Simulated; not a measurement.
# Fe2Sr3O5Cl2Pt6Zn2, PBE: a self-consistent calculation at fixed positions

Program: an electronic-structure code (development build), plane waves with its own PAW datasets. The cell is a stack of two films. It was generated, and needn't be a real material.

## Input

Lengths are in Å, energies in eV and positions fractional. Keys for the starting density, mixing and convergence are left out.

```yaml
crystal:
  lattice:
    - [3.982758, -0.002302, -0.000492]
    - [-0.002302, 3.991445, 0.004817]
    - [-0.002587, 0.025313, 21.004092]
  atoms:
    - { symbol: Fe, position: [0.170887, 0.791125, 0.384164] }
    - { symbol: Fe, position: [0.159039, 0.775766, 0.19845] }
    - { symbol: Sr, position: [0.654673, 0.281488, 0.29123] }
    - { symbol: O, position: [0.159172, 0.780597, 0.292576] }
    - { symbol: Cl, position: [0.157802, 0.786374, 0.532391] }
    - { symbol: Cl, position: [0.166645, 0.802929, 0.051456] }
    - { symbol: O, position: [0.667318, 0.797926, 0.185407] }
    - { symbol: O, position: [0.154315, 0.287703, 0.186726] }
    - { symbol: O, position: [0.657314, 0.779037, 0.398574] }
    - { symbol: O, position: [0.179208, 0.300614, 0.395308] }
    - { symbol: Sr, position: [0.667039, 0.292049, 0.106607] }
    - { symbol: Sr, position: [0.666802, 0.29258, 0.475457] }
    - { symbol: Pt, position: [0.407142, 0.603525, 0.647787] }
    - { symbol: Pt, position: [0.427127, 0.577533, 0.835689] }
    - { symbol: Pt, position: [0.92371, 0.084562, 0.648992] }
    - { symbol: Pt, position: [0.913892, 0.09765, 0.832669] }
    - { symbol: Pt, position: [0.928979, 0.588521, 0.740618] }
    - { symbol: Pt, position: [0.915899, 0.586142, 0.932585] }
    - { symbol: Zn, position: [0.43213, 0.117206, 0.742206] }
    - { symbol: Zn, position: [0.414893, 0.079498, 0.930683] }
kpoints:
  mp_grid: { grid: [5, 5, 1], shift: [0.5, 0.5, 0.5] }
magnetization:
  spin_polarized: false
scf:
  occupations: { method: fermi_dirac }
  lower_state_search: "off"
hamiltonian:
  pseudopotentials: { kind: paw }
  xc: pbe
basis:
  ecutwfc: 420
```

## Result

- Free energy: -106375.7037 eV per cell, -5318.7852 eV per atom (its zero depends on the PAW datasets)
- Energy extrapolated to zero smearing: -106375.3637 eV per cell
- Valence electrons: 238
- k-points at the start of the run: 13
- Spin: not polarised

Electrons near each atom are the smooth valence density's integral over a sphere (radii in Å: Fe 1.40, Sr 1.40, O 0.95, Cl 1.28, Pt 1.40, Zn 1.40). The spheres may overlap, only waves up to 11 Å⁻¹ are summed, and the values aren't ionic charges.

| Atom | Electrons |
|---|---|
| Fe 1 | 16.03 |
| Fe 2 | 15.96 |
| Sr 3 | 7.95 |
| O 4 | 5.61 |
| Cl 5 | 6.23 |
| Cl 6 | 6.23 |
| O 7 | 5.61 |
| O 8 | 5.61 |
| O 9 | 5.61 |
| O 10 | 5.61 |
| Sr 11 | 8.05 |
| Sr 12 | 8.05 |
| Pt 13 | 16.85 |
| Pt 14 | 16.92 |
| Pt 15 | 16.85 |
| Pt 16 | 16.92 |
| Pt 17 | 16.95 |
| Pt 18 | 16.76 |
| Zn 19 | 11.32 |
| Zn 20 | 11.09 |

Long-wave Fourier components of the smooth valence density, as its integral over the cell times exp(-iG·r), in electrons:

| h k l | d, Å | Re | Im |
|---|---|---|---|
| 0 0 1 | 21.004 | 4.17 | 33.9 |
| 0 0 2 | 10.502 | -43.0 | 19.3 |
| 0 0 3 | 7.001 | -2.58 | -2.42 |
| 0 0 4 | 5.251 | -28.1 | 35.9 |
| 0 0 5 | 4.201 | 15.1 | -3.56 |
| 0 1 0 | 3.991 | -3.08 | 24.3 |
| 1 0 0 | 3.983 | 17.8 | -15.5 |
| 0 1 1 | 3.923 | 10.2 | -11.7 |
| 0 1 -1 | 3.920 | -18.0 | 4.27 |
| 1 0 -1 | 3.913 | 16.7 | 9.97 |
| 1 0 1 | 3.913 | -15.3 | 3.57 |
| 0 1 2 | 3.734 | -2.49 | -7.37 |
| 0 1 -2 | 3.728 | 3.33 | -2.60 |
| 1 0 -2 | 3.724 | -7.19 | 4.36 |

This state isn't known to be the ground state.
